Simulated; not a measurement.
# Pb, a composed functional: a self-consistent calculation at fixed positions

Program: an electronic-structure code (development build), plane waves with its own PAW datasets. The system is an isolated atom, molecule or cluster in a periodic box.

## Input

Lengths are in Å, energies in eV and positions fractional. Keys for the starting density, mixing and convergence are left out.

```yaml
crystal:
  lattice:
    - [8.880656, 0.0, 0.0]
    - [0.0, 8.330706, 0.0]
    - [0.0, 0.0, 8.577313]
  atoms:
    - { symbol: Pb, position: [0.963495, 0.224928, 0.484134] }
kpoints:
  mp_grid: { grid: [1, 1, 1], shift: [0.0, 0.0, 0.0] }
magnetization:
  spin_polarized: false
scf:
  occupations: { method: fermi_dirac, width: 0.0667 }
  lower_state_search: "off"
hamiltonian:
  pseudopotentials: { kind: paw }
  xc: { exchange: r2scan, correlation: pbesol }
basis:
  ecutwfc: 500
```

## Result

- Free energy: -11931.4825 eV per cell, -11931.4825 eV per atom (its zero depends on the PAW datasets)
- Energy extrapolated to zero smearing: -11931.3553 eV per cell
- Valence electrons: 14
- k-points at the start of the run: 1
- Spin: not polarised

Electrons near each atom are the smooth valence density's integral over a sphere (radii in Å: Pb 1.40). The spheres may overlap, only waves up to 11 Å⁻¹ are summed, and the values aren't ionic charges.

| Atom | Electrons |
|---|---|
| Pb 1 | 11.84 |

Long-wave Fourier components of the smooth valence density, as its integral over the cell times exp(-iG·r), in electrons:

| h k l | d, Å | Re | Im |
|---|---|---|---|
| 1 0 0 | 8.881 | 12.5 | 2.91 |
| 0 0 1 | 8.577 | -12.7 | -1.27 |
| 0 1 0 | 8.331 | 1.98 | -12.5 |
| 1 0 1 | 6.170 | -11.1 | -3.79 |
| 1 0 -1 | 6.170 | -11.6 | -1.52 |
| 1 1 0 | 6.076 | 4.40 | -10.8 |
| 1 -1 0 | 6.076 | -0.84 | 11.6 |
| 0 1 1 | 5.976 | -2.95 | 11.2 |
| 0 1 -1 | 5.976 | -0.67 | 11.6 |
| 1 1 1 | 4.958 | -5.02 | 9.49 |
| 1 1 -1 | 4.958 | -3.04 | 10.3 |
| 1 -1 1 | 4.958 | 1.83 | -10.6 |
| 1 -1 -1 | 4.958 | -0.30 | -10.7 |
| 2 0 0 | 4.440 | 9.10 | 4.50 |

This state isn't known to be the ground state.
